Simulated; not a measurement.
# Mo2C3Er2, PBE +U: a self-consistent calculation at fixed positions

Program: an electronic-structure code (development build), plane waves with its own PAW datasets. The cell matches entry 1521829 of the Crystallography Open Database, at 1.012 times its volume per atom.

## Input

Lengths are in Å, energies in eV and positions fractional. Keys for the starting density, mixing and convergence are left out.

```yaml
crystal:
  lattice:
    - [5.80250131, 1.6609842, 0.0]
    - [5.80250131, -1.6609842, 0.0]
    - [2.05403225, 0.0, -5.27374531]
  atoms:
    - { symbol: Mo, position: [0.1516, 0.1516, 0.6722] }
    - { symbol: Mo, position: [0.8484, 0.8484, 0.3278] }
    - { symbol: C, position: [0.0, 0.0, 0.0] }
    - { symbol: Er, position: [0.3896, 0.3896, 0.8278] }
    - { symbol: Er, position: [0.6104, 0.6104, 0.1722] }
    - { symbol: C, position: [0.7511, 0.7511, 0.7382] }
    - { symbol: C, position: [0.2489, 0.2489, 0.2618] }
kpoints:
  mp_grid: { grid: [6, 6, 4], shift: [0.5, 0.5, 0.0] }
magnetization:
  spin_polarized: true
scf:
  occupations: { method: fermi_dirac }
hamiltonian:
  pseudopotentials: { kind: paw }
  xc: pbe
  hubbard:
    projectors: all-electron-ortho-atomic
    sites:
      - { species: Er, l: f, u_eff: 4.32 }
      - { species: Mo, l: d, u_eff: 2.45 }
basis:
  ecutwfc: 420
```

## Result

- Free energy: -34834.3787 eV per cell, -4976.3398 eV per atom (its zero depends on the PAW datasets)
- Energy extrapolated to zero smearing: -34834.3344 eV per cell
- Valence electrons: 84
- k-points at the start of the run: 72 (the crystal's symmetry wasn't imposed)
- Spin: collinear
- Total spin moment of the cell: about 5.9 μB

Electrons near each atom are the smooth valence density's integral over a sphere (radii in Å: Mo 1.40, C 1.06, Er 1.40). The spheres may overlap, only waves up to 11 Å⁻¹ are summed, and the values aren't ionic charges. The spin moments are the program's own, from other spheres that don't overlap.

| Atom | Electrons | Spin moment, μB |
|---|---|---|
| Mo 1 | 12.97 | -0.04 |
| Mo 2 | 12.97 | -0.04 |
| C 3 | 3.92 | 0.00 |
| Er 4 | 20.03 | 2.97 |
| Er 5 | 20.03 | 2.97 |
| C 6 | 3.89 | 0.00 |
| C 7 | 3.89 | 0.00 |

Long-wave Fourier components of the smooth valence density, as its integral over the cell times exp(-iG·r), in electrons:

| h k l | d, Å | Re | Im |
|---|---|---|---|
| 1 1 0 | 5.407 | -4.06 | 0.00 |
| 0 0 1 | 5.274 | 9.93 | 0.00 |
| 1 1 1 | 4.729 | -3.32 | 0.00 |
| 1 1 -1 | 3.234 | 20.5 | 0.00 |
| 1 0 0 | 3.175 | -10.9 | 0.00 |
| 0 1 0 | 3.175 | -10.9 | 0.00 |
| 2 2 1 | 2.865 | -21.6 | 0.00 |
| 1 0 1 | 2.858 | 9.91 | 0.00 |
| 0 1 1 | 2.858 | 9.91 | 0.00 |
| 1 1 2 | 2.805 | -27.0 | 0.00 |
| 2 2 0 | 2.703 | -29.3 | 0.00 |
| 0 0 2 | 2.637 | -24.0 | 0.00 |
| 0 1 -1 | 2.601 | -30.9 | 0.00 |
| 1 0 -1 | 2.601 | -30.9 | 0.00 |

This state isn't known to be the ground state. An open f shell has many self-consistent states, and a run often ends in a higher one.
